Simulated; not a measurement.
# F5NaBiCs2, PBE: a self-consistent calculation at fixed positions

Program: an electronic-structure code (development build), plane waves with its own PAW datasets. The cell is a crystal's, with a point defect. It was generated, and needn't be a real material.

## Input

Lengths are in Å, energies in eV and positions fractional. Keys for the starting density, mixing and convergence are left out.

```yaml
crystal:
  lattice:
    - [0.016977, 4.618858, 4.771931]
    - [4.678553, -0.012483, 4.801391]
    - [4.696229, 4.665994, -0.030159]
  atoms:
    - { symbol: F, position: [0.750012, 0.258937, 0.229079] }
    - { symbol: F, position: [0.255864, 0.745463, 0.761071] }
    - { symbol: F, position: [0.781178, 0.223399, 0.755932] }
    - { symbol: F, position: [0.240365, 0.242136, 0.75795] }
    - { symbol: F, position: [0.761681, 0.756142, 0.24558] }
    - { symbol: Na, position: [0.498619, 0.510325, 0.499668] }
    - { symbol: Bi, position: [0.00358, 0.998447, 1.0e-06] }
    - { symbol: Cs, position: [0.230718, 0.260129, 0.252237] }
    - { symbol: Cs, position: [0.751008, 0.74703, 0.748148] }
kpoints:
  mp_grid: { grid: [4, 4, 4], shift: [0.5, 0.5, 0.0] }
magnetization:
  spin_polarized: false
scf:
  occupations: { method: fermi_dirac }
  lower_state_search: "off"
hamiltonian:
  pseudopotentials: { kind: paw }
  xc: pbe
basis:
  ecutwfc: 420
```

## Result

- Free energy: -29273.6549 eV per cell, -3252.6283 eV per atom (its zero depends on the PAW datasets)
- Energy extrapolated to zero smearing: -29273.6069 eV per cell
- Valence electrons: 77
- k-points at the start of the run: 32
- Spin: not polarised

Electrons near each atom are the smooth valence density's integral over a sphere (radii in Å: F 0.96, Na 1.40, Bi 1.40, Cs 1.40). The spheres may overlap, only waves up to 11 Å⁻¹ are summed, and the values aren't ionic charges.

| Atom | Electrons |
|---|---|
| F 1 | 6.67 |
| F 2 | 6.67 |
| F 3 | 6.69 |
| F 4 | 6.67 |
| F 5 | 6.67 |
| Na 6 | 8.23 |
| Bi 7 | 12.65 |
| Cs 8 | 6.69 |
| Cs 9 | 6.69 |

Long-wave Fourier components of the smooth valence density, as its integral over the cell times exp(-iG·r), in electrons:

| h k l | d, Å | Re | Im |
|---|---|---|---|
| 0 0 1 | 5.473 | 5.82 | 6.57 |
| 0 1 0 | 5.445 | 4.50 | -5.82 |
| 1 1 1 | 5.427 | 6.15 | 6.80 |
| 1 0 0 | 5.401 | 6.54 | 6.14 |
| 1 1 0 | 4.801 | 14.2 | -1.56 |
| 0 1 1 | 4.679 | 14.1 | 0.43 |
| 1 0 1 | 4.648 | 27.0 | 0.54 |
| 0 1 -1 | 3.361 | 17.1 | -2.33 |
| 1 0 -1 | 3.351 | 5.49 | -0.12 |
| 1 2 1 | 3.351 | 5.47 | 0.07 |
| 2 1 1 | 3.319 | 17.0 | 1.43 |
| 1 1 2 | 3.310 | 17.0 | -0.35 |
| 1 -1 0 | 3.285 | 17.0 | 2.67 |
| 1 1 -1 | 2.892 | 1.05 | -5.16 |

This state isn't known to be the ground state.
